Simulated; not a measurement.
# Al4TbGe2Ni, r2SCAN: a self-consistent calculation at fixed positions

Program: an electronic-structure code (development build), plane waves with its own PAW datasets. The cell is a crystal's, with a point defect. It was generated, and needn't be a real material.

## Input

Lengths are in Å, energies in eV and positions fractional. Keys for the starting density, mixing and convergence are left out.

```yaml
crystal:
  lattice:
    - [0.022787, 4.089263, -0.05293]
    - [4.083687, 0.022787, -0.171172]
    - [2.453651, 2.17984, -10.008506]
  atoms:
    - { symbol: Al, position: [0.056492, 0.5582, 0.862351] }
    - { symbol: Al, position: [0.56393, 0.070272, 0.873471] }
    - { symbol: Al, position: [0.930001, 0.47544, 0.132167] }
    - { symbol: Al, position: [0.431688, 0.933278, 0.121799] }
    - { symbol: Tb, position: [0.833696, 0.795164, 0.370151] }
    - { symbol: Ge, position: [0.330663, 0.341578, 0.312496] }
    - { symbol: Ge, position: [0.653339, 0.637861, 0.682248] }
    - { symbol: Ni, position: [0.999408, 0.010681, 0.997924] }
kpoints:
  mp_grid: { grid: [5, 5, 2], shift: [0.5, 0.5, 0.0] }
magnetization:
  spin_polarized: true
scf:
  occupations: { method: fermi_dirac }
hamiltonian:
  pseudopotentials: { kind: paw }
  xc: r2scan
basis:
  ecutwfc: 500
```

## Result

- Free energy: -26572.2866 eV per cell, -3321.5358 eV per atom (its zero depends on the PAW datasets)
- Energy extrapolated to zero smearing: -26572.2405 eV per cell
- Valence electrons: 77
- k-points at the start of the run: 26
- Spin: collinear
- Total spin moment of the cell: about 5.9 μB

Electrons near each atom are the smooth valence density's integral over a sphere (radii in Å: Al 1.40, Tb 1.40, Ge 1.40, Ni 1.38). The spheres may overlap, only waves up to 11 Å⁻¹ are summed, and the values aren't ionic charges. The spin moments are the program's own, from other spheres that don't overlap.

| Atom | Electrons | Spin moment, μB |
|---|---|---|
| Al 1 | 2.19 | 0.00 |
| Al 2 | 2.26 | 0.00 |
| Al 3 | 2.33 | -0.01 |
| Al 4 | 2.33 | -0.01 |
| Tb 5 | 16.75 | 5.91 |
| Ge 6 | 13.14 | -0.03 |
| Ge 7 | 12.80 | -0.02 |
| Ni 8 | 18.28 | 0.00 |

Long-wave Fourier components of the smooth valence density, as its integral over the cell times exp(-iG·r), in electrons:

| h k l | d, Å | Re | Im |
|---|---|---|---|
| 0 0 1 | 9.869 | 1.67 | -12.8 |
| 0 0 2 | 4.934 | -1.56 | 15.0 |
| 0 1 1 | 4.056 | 11.6 | -13.5 |
| 1 0 1 | 4.023 | 6.59 | -13.8 |
| 1 0 0 | 3.984 | 10.6 | 11.4 |
| 0 1 0 | 3.926 | 5.85 | 11.4 |
| 0 1 2 | 3.598 | 23.9 | 4.29 |
| 1 0 2 | 3.512 | 23.6 | 7.86 |
| 1 0 -1 | 3.434 | 22.8 | -2.18 |
| 0 1 -1 | 3.343 | 23.0 | -5.69 |
| 0 0 3 | 3.290 | 41.0 | -6.24 |
| 0 1 3 | 2.959 | 17.8 | 5.25 |
| 1 1 1 | 2.899 | 41.8 | 1.92 |
| 1 0 3 | 2.876 | 19.7 | 3.89 |

This state isn't known to be the ground state. An open f shell has many self-consistent states, and a run often ends in a higher one.
